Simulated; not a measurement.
# Li2Si6Pd2, a composed functional: a self-consistent calculation at fixed positions

Program: an electronic-structure code (development build), plane waves with its own PAW datasets. The cell is strained, with displaced atoms. It was generated, and needn't be a real material.

## Input

Lengths are in Å, energies in eV and positions fractional. Keys for the starting density, mixing and convergence are left out.

```yaml
crystal:
  lattice:
    - [-0.187526, 8.061224, 0.029583]
    - [4.138741, -0.093763, 0.037796]
    - [1.974442, 1.949621, -5.207611]
  atoms:
    - { symbol: Li, position: [0.306814, 0.641567, 0.757445] }
    - { symbol: Li, position: [0.801154, 0.631028, 0.737692] }
    - { symbol: Si, position: [0.352082, 0.257305, 0.536066] }
    - { symbol: Si, position: [0.884378, 0.246835, 0.51131] }
    - { symbol: Si, position: [0.092613, 0.76074, 0.5487] }
    - { symbol: Si, position: [0.617429, 0.726046, 0.462647] }
    - { symbol: Pd, position: [0.997682, 0.032127, 0.965749] }
    - { symbol: Pd, position: [0.51418, 0.947107, 0.047927] }
    - { symbol: Si, position: [0.197888, 0.444266, 0.232754] }
    - { symbol: Si, position: [0.746519, 0.457695, 0.158751] }
kpoints:
  mp_grid: { grid: [3, 5, 4], shift: [0.0, 0.5, 0.5] }
magnetization:
  spin_polarized: false
scf:
  occupations: { method: fermi_dirac }
  lower_state_search: "off"
hamiltonian:
  pseudopotentials: { kind: paw }
  xc:
    exchange: { pbe: { weight: 1.0, kappa: 0.725, mu: 0.2047 } }
    correlation: pbe
basis:
  ecutwfc: 420
```

## Result

- Free energy: -18121.9838 eV per cell, -1812.1984 eV per atom (its zero depends on the PAW datasets)
- Energy extrapolated to zero smearing: -18121.8888 eV per cell
- Valence electrons: 66
- k-points at the start of the run: 30
- Spin: not polarised

Electrons near each atom are the smooth valence density's integral over a sphere (radii in Å: Li 1.40, Si 1.40, Pd 1.40). The spheres may overlap, only waves up to 11 Å⁻¹ are summed, and the values aren't ionic charges.

| Atom | Electrons |
|---|---|
| Li 1 | 3.23 |
| Li 2 | 3.49 |
| Si 3 | 3.12 |
| Si 4 | 3.20 |
| Si 5 | 3.18 |
| Si 6 | 3.14 |
| Pd 7 | 17.02 |
| Pd 8 | 16.98 |
| Si 9 | 3.23 |
| Si 10 | 3.18 |

Long-wave Fourier components of the smooth valence density, as its integral over the cell times exp(-iG·r), in electrons:

| h k l | d, Å | Re | Im |
|---|---|---|---|
| 1 0 0 | 7.537 | 1.75 | 1.88 |
| 1 0 1 | 5.253 | 0.95 | 10.3 |
| 0 0 1 | 5.233 | 21.3 | -0.17 |
| 0 1 0 | 3.870 | 19.8 | 3.95 |
| 0 1 1 | 3.821 | 22.5 | 0.74 |
| 2 0 0 | 3.769 | 20.9 | -0.35 |
| 2 0 1 | 3.749 | 19.3 | -3.78 |
| 1 0 -1 | 3.727 | -0.98 | -5.05 |
| 1 -1 0 | 3.699 | 1.24 | 8.34 |
| 1 1 1 | 3.547 | -0.23 | 1.80 |
| 1 -1 -1 | 3.285 | -1.71 | 1.25 |
| 1 1 0 | 3.234 | -0.29 | -5.88 |
| 2 -1 0 | 2.954 | 23.1 | -2.84 |
| 2 1 1 | 2.821 | 23.8 | -2.20 |

This state isn't known to be the ground state.
